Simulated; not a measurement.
# EuNbO3, r2SCAN: a self-consistent calculation at fixed positions

Program: an electronic-structure code (development build), plane waves with its own PAW datasets. The cell matches entry 1561463 of the Crystallography Open Database, at 0.994 times its volume per atom.

## Input

Lengths are in Å, energies in eV and positions fractional. Keys for the starting density, mixing and convergence are left out.

```yaml
crystal:
  lattice:
    - [4.01932828, 0.0, 0.0]
    - [0.0, 4.01932828, 0.0]
    - [0.0, 0.0, 4.01932828]
  atoms:
    - { symbol: Eu, position: [0.5, 0.5, 0.5] }
    - { symbol: Nb, position: [0.0, 0.0, 0.0] }
    - { symbol: O, position: [0.5, 0.0, 0.0] }
    - { symbol: O, position: [0.0, 0.5, 0.0] }
    - { symbol: O, position: [0.0, 0.0, 0.5] }
kpoints:
  mp_grid: { grid: [5, 5, 5], shift: [0.0, 0.0, 0.0] }
magnetization:
  spin_polarized: false
scf:
  occupations: { method: fermi_dirac }
  lower_state_search: standard
hamiltonian:
  pseudopotentials: { kind: paw }
  xc: r2scan
basis:
  ecutwfc: 500
```

## Result

- Free energy: -15049.3609 eV per cell, -3009.8722 eV per atom (its zero depends on the PAW datasets)
- Energy extrapolated to zero smearing: -15049.2826 eV per cell
- Valence electrons: 48
- k-points at the start of the run: 63 (the crystal's symmetry wasn't imposed)
- Spin: not polarised

Electrons near each atom are the smooth valence density's integral over a sphere (radii in Å: Eu 1.40, Nb 1.40, O 0.95). The spheres may overlap, only waves up to 11 Å⁻¹ are summed, and the values aren't ionic charges.

| Atom | Electrons |
|---|---|
| Eu 1 | 14.71 |
| Nb 2 | 12.09 |
| O 3 | 5.80 |
| O 4 | 5.80 |
| O 5 | 5.80 |

Long-wave Fourier components of the smooth valence density, as its integral over the cell times exp(-iG·r), in electrons:

| h k l | d, Å | Re | Im |
|---|---|---|---|
| 0 0 1 | 4.019 | 1.91 | 0.00 |
| 0 1 0 | 4.019 | 1.91 | 0.00 |
| 1 0 0 | 4.019 | 1.91 | 0.00 |
| 0 1 1 | 2.842 | 11.2 | 0.00 |
| 0 1 -1 | 2.842 | 11.2 | 0.00 |
| 1 0 1 | 2.842 | 11.2 | 0.00 |
| 1 0 -1 | 2.842 | 11.2 | 0.00 |
| 1 1 0 | 2.842 | 11.2 | 0.00 |
| 1 -1 0 | 2.842 | 11.2 | 0.00 |
| 1 1 1 | 2.321 | -13.6 | 0.00 |
| 1 1 -1 | 2.321 | -13.6 | 0.00 |
| 1 -1 1 | 2.321 | -13.6 | 0.00 |
| 1 -1 -1 | 2.321 | -13.6 | 0.00 |
| 0 0 2 | 2.010 | 19.0 | 0.00 |

This state isn't known to be the ground state.
